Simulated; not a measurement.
# O2Tl4, r2SCAN: a self-consistent calculation at fixed positions

Program: an electronic-structure code (development build), plane waves with its own PAW datasets. The cell is a crystal's, with a point defect. It was generated, and needn't be a real material.

## Input

Lengths are in Å, energies in eV and positions fractional. Keys for the starting density, mixing and convergence are left out.

```yaml
crystal:
  lattice:
    - [1.831441, 2.980913, -0.035768]
    - [-1.728635, 2.921559, -0.018304]
    - [-0.096917, -2.079484, 12.807278]
  atoms:
    - { symbol: O, position: [0.288134, 0.282159, 0.870785] }
    - { symbol: Tl, position: [0.699376, 0.711087, 0.130905] }
    - { symbol: Tl, position: [0.116554, 0.126022, 0.369639] }
    - { symbol: Tl, position: [0.881053, 0.889696, 0.634989] }
    - { symbol: Tl, position: [0.41005, 0.416287, 0.25241] }
    - { symbol: O, position: [0.588113, 0.572605, 0.751433] }
kpoints:
  mp_grid: { grid: [6, 6, 2], shift: [0.0, 0.5, 0.0] }
magnetization:
  spin_polarized: false
scf:
  occupations: { method: fermi_dirac }
  lower_state_search: "off"
hamiltonian:
  pseudopotentials: { kind: paw }
  xc: r2scan
basis:
  ecutwfc: 500
```

## Result

- Free energy: -46955.5637 eV per cell, -7825.9273 eV per atom (its zero depends on the PAW datasets)
- Energy extrapolated to zero smearing: -46955.4259 eV per cell
- Valence electrons: 64
- k-points at the start of the run: 36
- Spin: not polarised

Electrons near each atom are the smooth valence density's integral over a sphere (radii in Å: O 0.95, Tl 1.40). The spheres may overlap, only waves up to 11 Å⁻¹ are summed, and the values aren't ionic charges.

| Atom | Electrons |
|---|---|
| O 1 | 5.09 |
| Tl 2 | 11.65 |
| Tl 3 | 11.75 |
| Tl 4 | 11.14 |
| Tl 5 | 12.18 |
| O 6 | 5.29 |

Long-wave Fourier components of the smooth valence density, as the integral over the cell of the density times exp(-iG·r), in electrons:

| h k l | d, Å | Re | Im |
|---|---|---|---|
| 0 0 1 | 12.787 | -4.28 | -11.0 |
| 0 0 2 | 6.394 | -19.9 | -4.68 |
| 0 0 3 | 4.262 | 3.78 | 1.14 |
| 0 0 4 | 3.197 | -14.3 | 0.86 |
| 1 0 0 | 3.079 | -2.53 | 1.14 |
| 1 0 -1 | 3.063 | -3.99 | -1.33 |
| 0 1 0 | 2.993 | -2.26 | 0.47 |
| 0 1 -1 | 2.967 | -4.11 | -0.92 |
| 1 1 -1 | 2.945 | -3.06 | -2.19 |
| 1 0 1 | 2.929 | -13.7 | 4.48 |
| 1 1 0 | 2.908 | -2.90 | 0.53 |
| 1 0 -2 | 2.887 | -10.7 | -0.16 |
| 0 1 1 | 2.864 | -12.2 | 4.80 |
| 1 1 -2 | 2.833 | -12.3 | -3.69 |

This state isn't known to be the ground state.
